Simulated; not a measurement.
# BaAg2Hf2, r2SCAN: a self-consistent calculation at fixed positions

Program: an electronic-structure code (development build), plane waves with its own PAW datasets. The cell is a known structure type with other elements put in, at an estimated volume, with no exact symmetry. It was generated, and needn't be a real material.

## Input

Lengths are in Å, energies in eV and positions fractional. Keys for the starting density, mixing and convergence are left out.

```yaml
crystal:
  lattice:
    - [-0.0145701, 4.66709666, -0.03253865]
    - [4.66978166, -0.0145701, -0.02864057]
    - [2.36139699, 2.36465256, -5.38366446]
  atoms:
    - { symbol: Ba, position: [0.010312, 0.022985, 0.989976] }
    - { symbol: Ag, position: [0.727609, 0.249728, 0.519156] }
    - { symbol: Ag, position: [0.268697, 0.755947, 0.475286] }
    - { symbol: Hf, position: [0.338961, 0.378204, 0.251932] }
    - { symbol: Hf, position: [0.627687, 0.621263, 0.739754] }
kpoints:
  mp_grid: { grid: [4, 4, 4], shift: [0.5, 0.0, 0.5] }
magnetization:
  spin_polarized: false
scf:
  occupations: { method: fermi_dirac }
  lower_state_search: "off"
hamiltonian:
  pseudopotentials: { kind: paw }
  xc: r2scan
basis:
  ecutwfc: 500
```

## Result

- Free energy: -52634.9822 eV per cell, -10526.9964 eV per atom (its zero depends on the PAW datasets)
- Energy extrapolated to zero smearing: -52634.8922 eV per cell
- Valence electrons: 100
- k-points at the start of the run: 32
- Spin: not polarised

Electrons near each atom are the smooth valence density's integral over a sphere (radii in Å: Ba 1.40, Ag 1.40, Hf 1.40). The spheres may overlap, only waves up to 11 Å⁻¹ are summed, and the values aren't ionic charges.

| Atom | Electrons |
|---|---|
| Ba 1 | 7.47 |
| Ag 2 | 18.43 |
| Ag 3 | 18.41 |
| Hf 4 | 24.11 |
| Hf 5 | 24.12 |

Long-wave Fourier components of the smooth valence density, as its integral over the cell times exp(-iG·r), in electrons:

| h k l | d, Å | Re | Im |
|---|---|---|---|
| 0 0 1 | 5.352 | -27.5 | -0.18 |
| 1 0 1 | 4.300 | -26.3 | -4.19 |
| 0 1 1 | 4.300 | -18.5 | -1.23 |
| 0 1 0 | 4.261 | -24.0 | -0.86 |
| 1 0 0 | 4.256 | -24.0 | -3.09 |
| 1 -1 0 | 3.311 | 13.6 | 3.30 |
| 1 1 1 | 3.290 | 13.5 | 4.02 |
| 1 0 2 | 2.854 | 28.9 | 3.87 |
| 0 1 2 | 2.853 | 22.7 | 1.22 |
| 1 1 2 | 2.827 | 27.6 | 0.58 |
| 0 1 -1 | 2.818 | 23.0 | -1.07 |
| 1 -1 1 | 2.817 | 30.3 | 2.00 |
| 1 0 -1 | 2.815 | 36.0 | 1.68 |
| 1 -1 -1 | 2.814 | 20.3 | -0.13 |

This state isn't known to be the ground state.
